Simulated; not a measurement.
# Cs3Cl3, PBE: a self-consistent calculation at fixed positions

Program: an electronic-structure code (development build), plane waves with its own PAW datasets. The cell is a slab in vacuum. It was generated, and needn't be a real material.

## Input

Lengths are in Å, energies in eV and positions fractional. Keys for the starting density, mixing and convergence are left out.

```yaml
crystal:
  lattice:
    - [4.191384, 0.0, 0.0]
    - [-0.023358, 5.918731, 0.0]
    - [0.0, 0.0, 22.99851737]
  atoms:
    - { symbol: Cs, position: [0.013229, 0.254016, 0.36958904] }
    - { symbol: Cs, position: [0.991661, 0.759776, 0.49939854] }
    - { symbol: Cs, position: [0.997012, 0.255311, 0.63041096] }
    - { symbol: Cl, position: [0.487059, 0.74908, 0.37380847] }
    - { symbol: Cl, position: [0.511911, 0.251728, 0.49855835] }
    - { symbol: Cl, position: [0.50001, 0.725495, 0.6274747] }
kpoints:
  mp_grid: { grid: [4, 3, 1], shift: [0.5, 0.0, 0.0] }
magnetization:
  spin_polarized: false
scf:
  occupations: { method: fermi_dirac }
  lower_state_search: "off"
hamiltonian:
  pseudopotentials: { kind: paw }
  xc: pbe
efield:
  axis: 3
  dipole_correction: true
  amplitude: 0.132
basis:
  ecutwfc: 420
```

## Result

- Free energy: -20261.9535 eV per cell, -3376.9922 eV per atom (its zero depends on the PAW datasets)
- Energy extrapolated to zero smearing: -20261.9535 eV per cell
- Valence electrons: 48
- k-points at the start of the run: 6
- Spin: not polarised

Electrons near each atom are the smooth valence density's integral over a sphere (radii in Å: Cs 1.40, Cl 1.28). The spheres may overlap, only waves up to 11 Å⁻¹ are summed, and the values aren't ionic charges.

| Atom | Electrons |
|---|---|
| Cs 1 | 6.68 |
| Cs 2 | 6.69 |
| Cs 3 | 6.68 |
| Cl 4 | 6.19 |
| Cl 5 | 6.20 |
| Cl 6 | 6.19 |

Long-wave Fourier components of the smooth valence density, as its integral over the cell times exp(-iG·r), in electrons:

| h k l | d, Å | Re | Im |
|---|---|---|---|
| 0 0 1 | 22.998 | -37.5 | -0.08 |
| 0 0 2 | 11.499 | 13.6 | 0.20 |
| 0 0 3 | 7.666 | 7.08 | -0.37 |
| 0 1 0 | 5.919 | -1.03 | -0.14 |
| 0 0 4 | 5.750 | -12.4 | 0.49 |
| 0 1 1 | 5.732 | 0.58 | -0.83 |
| 0 1 -1 | 5.732 | 0.62 | 0.55 |
| 0 1 2 | 5.263 | 0.36 | 1.48 |
| 0 1 -2 | 5.263 | 0.37 | -0.35 |
| 0 1 3 | 4.685 | -1.13 | -0.94 |
| 0 1 -3 | 4.685 | -1.23 | 0.22 |
| 0 0 5 | 4.600 | 2.62 | -0.49 |
| 1 0 0 | 4.191 | -0.59 | -0.09 |
| 0 1 4 | 4.124 | 1.28 | -0.65 |

This state isn't known to be the ground state.
